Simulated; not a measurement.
# P2Ce2, PBE: a self-consistent calculation at fixed positions

Program: an electronic-structure code (development build), plane waves with its own PAW datasets. The cell is a known structure type with other elements put in, at an estimated volume. It was generated, and needn't be a real material.

## Input

Lengths are in Å, energies in eV and positions fractional. Keys for the starting density, mixing and convergence are left out.

```yaml
crystal:
  lattice:
    - [2.941261, 2.941261, 5.882522]
    - [-2.941261, 2.941261, 0.0]
    - [2.941261, 2.941261, 0.0]
  atoms:
    - { symbol: P, position: [0.0, 0.5, 0.5] }
    - { symbol: P, position: [0.5, 0.0, 0.5] }
    - { symbol: Ce, position: [0.0, 0.0, 0.0], spin: 1.0 }
    - { symbol: Ce, position: [0.5, 0.5, 0.0], spin: 1.0 }
kpoints:
  mp_grid: { grid: [3, 4, 5], shift: [0.5, 0.5, 0.0] }
magnetization:
  spin_polarized: true
scf:
  occupations: { method: fermi_dirac }
hamiltonian:
  pseudopotentials: { kind: paw }
  xc: pbe
basis:
  ecutwfc: 420
```

## Result

- Free energy: -14668.7545 eV per cell, -3667.1886 eV per atom (its zero depends on the PAW datasets)
- Energy extrapolated to zero smearing: -14668.5765 eV per cell
- Valence electrons: 34
- k-points at the start of the run: 16
- Spin: collinear
- Total spin moment of the cell: about 1.3 μB

Electrons near each atom are the smooth valence density's integral over a sphere (radii in Å: P 1.39, Ce 1.40). The spheres may overlap, only waves up to 11 Å⁻¹ are summed, and the values aren't ionic charges. The spin moments are the program's own, from other spheres that don't overlap.

| Atom | Electrons | Spin moment, μB |
|---|---|---|
| P 1 | 4.56 | -0.03 |
| P 2 | 4.56 | -0.03 |
| Ce 3 | 9.29 | 0.57 |
| Ce 4 | 9.29 | 0.57 |

Long-wave Fourier components of the smooth valence density, as its integral over the cell times exp(-iG·r), in electrons:

| h k l | d, Å | Re | Im |
|---|---|---|---|
| 0 0 1 | 3.396 | 6.32 | 0.00 |
| 1 1 0 | 3.396 | 6.32 | 0.00 |
| 1 -1 0 | 3.396 | 6.32 | 0.00 |
| 2 0 1 | 3.396 | 6.32 | 0.00 |
| 1 1 1 | 2.941 | 12.2 | 0.00 |
| 1 -1 1 | 2.941 | 12.2 | 0.00 |
| 2 0 0 | 2.941 | 12.2 | 0.00 |
| 0 2 0 | 2.080 | 4.39 | 0.00 |
| 1 1 -1 | 2.080 | 4.39 | 0.00 |
| 1 -1 -1 | 2.080 | 4.39 | 0.00 |
| 2 0 2 | 2.080 | 4.39 | 0.00 |
| 3 1 1 | 2.080 | 4.39 | 0.00 |
| 3 -1 1 | 2.080 | 4.39 | 0.00 |
| 0 2 1 | 1.774 | 1.55 | 0.00 |

This state isn't known to be the ground state. An open f shell has many self-consistent states, and a run often ends in a higher one.
